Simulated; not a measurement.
# Cr2As2Na2, a composed functional: a self-consistent calculation at fixed positions

Program: an electronic-structure code (development build), plane waves with its own PAW datasets. The cell is a known structure type with other elements put in, at an estimated volume. It was generated, and needn't be a real material.

## Input

Lengths are in Å, energies in eV and positions fractional. Keys for the starting density, mixing and convergence are left out.

```yaml
crystal:
  lattice:
    - [1.888326, 3.270675, 0.0]
    - [-1.888326, 3.270675, 0.0]
    - [0.0, 0.0, 11.067518]
  atoms:
    - { symbol: Cr, position: [0.0, 0.0, 0.35787], spin: 3.0 }
    - { symbol: Cr, position: [0.0, 0.0, 0.85787], spin: -3.0 }
    - { symbol: As, position: [0.33333, 0.33334, 0.4737] }
    - { symbol: As, position: [0.66667, 0.66666, 0.9737] }
    - { symbol: Na, position: [0.66667, 0.66666, 0.6437] }
    - { symbol: Na, position: [0.33333, 0.33334, 0.1437] }
kpoints:
  mp_grid: { grid: [3, 3, 1], shift: [0, 0, 0] }
magnetization:
  spin_polarized: true
scf:
  occupations: { method: fermi_dirac }
hamiltonian:
  pseudopotentials: { kind: paw }
  xc:
    exchange: pbe
    correlation: pbe
    exx: { coeff: 0.248, omega: 0.107 }
basis:
  ecutwfc: 420
```

## Result

The hybrid ran on the mesh above. Its free energy and density were then corrected to a 6×6×2 mesh, by adding the change that a PBE run showed between the two meshes.

- Free energy: -19441.1483 eV per cell, -3240.1914 eV per atom (its zero depends on the PAW datasets)
- Valence electrons: 76
- k-points at the start of the run: 3
- Spin: collinear
- Total spin moment of the cell: about 0.0 μB

Electrons near each atom are the smooth valence density's integral over a sphere (radii in Å: Cr 1.40, As 1.40, Na 1.40). The spheres may overlap, only waves up to 11 Å⁻¹ are summed, and the values aren't ionic charges. The spin moments are the program's own, from other spheres that don't overlap.

| Atom | Electrons | Spin moment, μB |
|---|---|---|
| Cr 1 | 13.06 | 3.56 |
| Cr 2 | 13.06 | -3.56 |
| As 3 | 14.16 | -0.34 |
| As 4 | 14.16 | 0.34 |
| Na 5 | 8.32 | -0.03 |
| Na 6 | 8.32 | 0.03 |

Long-wave Fourier components of the smooth valence density, as its integral over the cell times exp(-iG·r), in electrons:

| h k l | d, Å | Re | Im |
|---|---|---|---|
| 0 0 2 | 5.534 | 16.3 | 17.0 |
| 1 1 0 | 3.271 | 2.18 | 0.00 |
| 0 1 0 | 3.271 | 2.18 | 0.00 |
| 1 0 0 | 3.271 | 2.18 | 0.00 |
| 0 1 1 | 3.137 | -12.2 | 10.5 |
| 0 1 -1 | 3.137 | 12.2 | 10.5 |
| 1 0 1 | 3.137 | -12.2 | 10.5 |
| 1 0 -1 | 3.137 | 12.2 | 10.5 |
| 1 1 1 | 3.137 | 12.2 | -10.5 |
| 1 1 -1 | 3.137 | -12.2 | -10.5 |
| 1 1 2 | 2.816 | -11.3 | 20.8 |
| 1 1 -2 | 2.816 | -11.3 | -20.8 |
| 0 1 2 | 2.816 | -11.3 | 20.8 |
| 0 1 -2 | 2.816 | -11.3 | -20.8 |

This state isn't known to be the ground state.
